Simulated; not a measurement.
# Dy2Cl2O4H4, r2SCAN: a self-consistent calculation at fixed positions

Program: an electronic-structure code (development build), plane waves with its own PAW datasets. The cell is strained, with displaced atoms. It was generated, and needn't be a real material.

## Input

Lengths are in Å, energies in eV and positions fractional. Keys for the starting density, mixing and convergence are left out.

```yaml
crystal:
  lattice:
    - [6.158185, 0.019396, 0.018322]
    - [0.011417, 3.584261, 0.015614]
    - [-2.017242, 0.020534, 6.274039]
  atoms:
    - { symbol: Dy, position: [0.286274, 0.249881, 0.118818] }
    - { symbol: Dy, position: [0.708228, 0.752533, 0.882018] }
    - { symbol: Cl, position: [0.235559, 0.756376, 0.428972] }
    - { symbol: Cl, position: [0.763045, 0.253476, 0.569915] }
    - { symbol: O, position: [0.100898, 0.750063, 0.910352] }
    - { symbol: O, position: [0.898543, 0.249036, 0.08553] }
    - { symbol: H, position: [0.126864, 0.746881, 0.770379] }
    - { symbol: H, position: [0.878398, 0.248825, 0.231208] }
    - { symbol: O, position: [0.551292, 0.749829, 0.162418] }
    - { symbol: O, position: [0.444887, 0.251034, 0.834996] }
    - { symbol: H, position: [0.6673, 0.753107, 0.302353] }
    - { symbol: H, position: [0.332003, 0.248353, 0.696642] }
kpoints:
  mp_grid: { grid: [3, 5, 3], shift: [0.5, 0.5, 0.5] }
magnetization:
  spin_polarized: false
scf:
  occupations: { method: fermi_dirac, width: 0.0166 }
  lower_state_search: standard
hamiltonian:
  pseudopotentials: { kind: paw }
  xc: r2scan
basis:
  ecutwfc: 500
```

## Result

- Free energy: -25747.3035 eV per cell, -2145.6086 eV per atom (its zero depends on the PAW datasets)
- Energy extrapolated to zero smearing: -25747.2760 eV per cell
- Valence electrons: 82
- k-points at the start of the run: 23
- Spin: not polarised

Electrons near each atom are the smooth valence density's integral over a sphere (radii in Å: Dy 1.40, Cl 1.28, O 0.95, H 0.66). The spheres may overlap, only waves up to 11 Å⁻¹ are summed, and the values aren't ionic charges.

| Atom | Electrons |
|---|---|
| Dy 1 | 17.78 |
| Dy 2 | 17.78 |
| Cl 3 | 6.28 |
| Cl 4 | 6.28 |
| O 5 | 5.91 |
| O 6 | 5.89 |
| H 7 | 1.01 |
| H 8 | 0.96 |
| O 9 | 5.90 |
| O 10 | 5.92 |
| H 11 | 1.02 |
| H 12 | 1.06 |

Long-wave Fourier components of the smooth valence density, as its integral over the cell times exp(-iG·r), in electrons:

| h k l | d, Å | Re | Im |
|---|---|---|---|
| 0 0 1 | 6.280 | 30.0 | 0.07 |
| 1 0 0 | 5.868 | -8.51 | -0.27 |
| 1 0 -1 | 5.134 | 13.4 | 0.23 |
| 1 0 1 | 3.757 | -18.5 | -0.30 |
| 0 1 0 | 3.584 | 0.32 | 0.00 |
| 1 0 -2 | 3.202 | 19.1 | 0.61 |
| 0 0 2 | 3.140 | 4.95 | 0.07 |
| 0 1 1 | 3.124 | -11.0 | 0.05 |
| 0 1 -1 | 3.101 | 11.2 | 0.09 |
| 1 1 0 | 3.071 | -15.2 | -0.43 |
| 1 -1 0 | 3.047 | 15.1 | 0.42 |
| 2 0 -1 | 3.034 | -11.3 | -0.70 |
| 1 1 -1 | 2.940 | -12.4 | -0.13 |
| 1 -1 -1 | 2.938 | 12.6 | 0.90 |

This state isn't known to be the ground state.
